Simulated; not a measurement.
# S4Nb2Sn2, LDA: a self-consistent calculation at fixed positions

Program: an electronic-structure code (development build), plane waves with its own PAW datasets. The cell is strained, with displaced atoms. It was generated, and needn't be a real material.

## Input

Lengths are in Å, energies in eV and positions fractional. Keys for the starting density, mixing and convergence are left out.

```yaml
crystal:
  lattice:
    - [3.280101, 0.020914, 0.153327]
    - [-1.621938, 2.782046, -0.111673]
    - [0.801232, -0.21125, 17.061563]
  atoms:
    - { symbol: S, position: [0.142264, 0.021135, 0.164677] }
    - { symbol: S, position: [0.990187, 0.969188, 0.658478] }
    - { symbol: S, position: [0.958533, 0.068727, 0.345509] }
    - { symbol: S, position: [0.04466, 0.01485, 0.829856] }
    - { symbol: Nb, position: [0.285115, 0.61025, 0.248519], spin: 1, spin_axis: [-0.5406, -0.5632, 0.62495] }
    - { symbol: Nb, position: [0.731237, 0.324886, 0.746145], spin: 1, spin_axis: [0.73986, 0.50663, -0.44265] }
    - { symbol: Sn, position: [0.035243, 0.972338, 0.996075] }
    - { symbol: Sn, position: [0.041273, 0.961534, 0.493142] }
kpoints:
  mp_grid: { grid: [6, 6, 1], shift: [0.5, 0.0, 0.0] }
magnetization:
  noncollinear: true
  spin_orbit: false
scf:
  occupations: { method: fermi_dirac }
hamiltonian:
  pseudopotentials: { kind: paw }
  xc: lda
basis:
  ecutwfc: 420
```

## Result

- Free energy: -24127.8723 eV per cell, -3015.9840 eV per atom (its zero depends on the PAW datasets)
- Energy extrapolated to zero smearing: -24127.8266 eV per cell
- Valence electrons: 78
- k-points at the start of the run: 18
- Spin: spinor wavefunctions, with every site's spin moment under 0.01 μB

Electrons near each atom are the smooth valence density's integral over a sphere (radii in Å: S 1.32, Nb 1.40, Sn 1.40). The spheres may overlap, only waves up to 11 Å⁻¹ are summed, and the values aren't ionic charges.

| Atom | Electrons |
|---|---|
| S 1 | 5.75 |
| S 2 | 5.67 |
| S 3 | 5.54 |
| S 4 | 5.67 |
| Nb 5 | 11.92 |
| Nb 6 | 11.99 |
| Sn 7 | 12.13 |
| Sn 8 | 12.18 |

Long-wave Fourier components of the smooth valence density, as the integral over the cell of the density times exp(-iG·r), in electrons:

| h k l | d, Å | Re | Im |
|---|---|---|---|
| 0 0 1 | 17.001 | -0.87 | -0.07 |
| 0 0 2 | 8.501 | -7.67 | 0.86 |
| 0 0 3 | 5.667 | 0.38 | -1.47 |
| 0 0 4 | 4.250 | 29.3 | 4.01 |
| 0 0 5 | 3.400 | 1.58 | -0.50 |
| 1 0 0 | 2.839 | 21.3 | -5.33 |
| 0 0 6 | 2.834 | 11.8 | 1.99 |
| 1 0 1 | 2.832 | -13.9 | -0.28 |
| 1 -1 1 | 2.808 | 9.64 | -2.32 |
| 1 -1 0 | 2.803 | 13.6 | -5.32 |
| 0 1 0 | 2.792 | 16.1 | 0.43 |
| 1 0 -1 | 2.770 | 12.3 | -2.82 |
| 0 1 -1 | 2.766 | -8.26 | -2.32 |
| 1 0 2 | 2.750 | 12.0 | -1.18 |

This state isn't known to be the ground state.
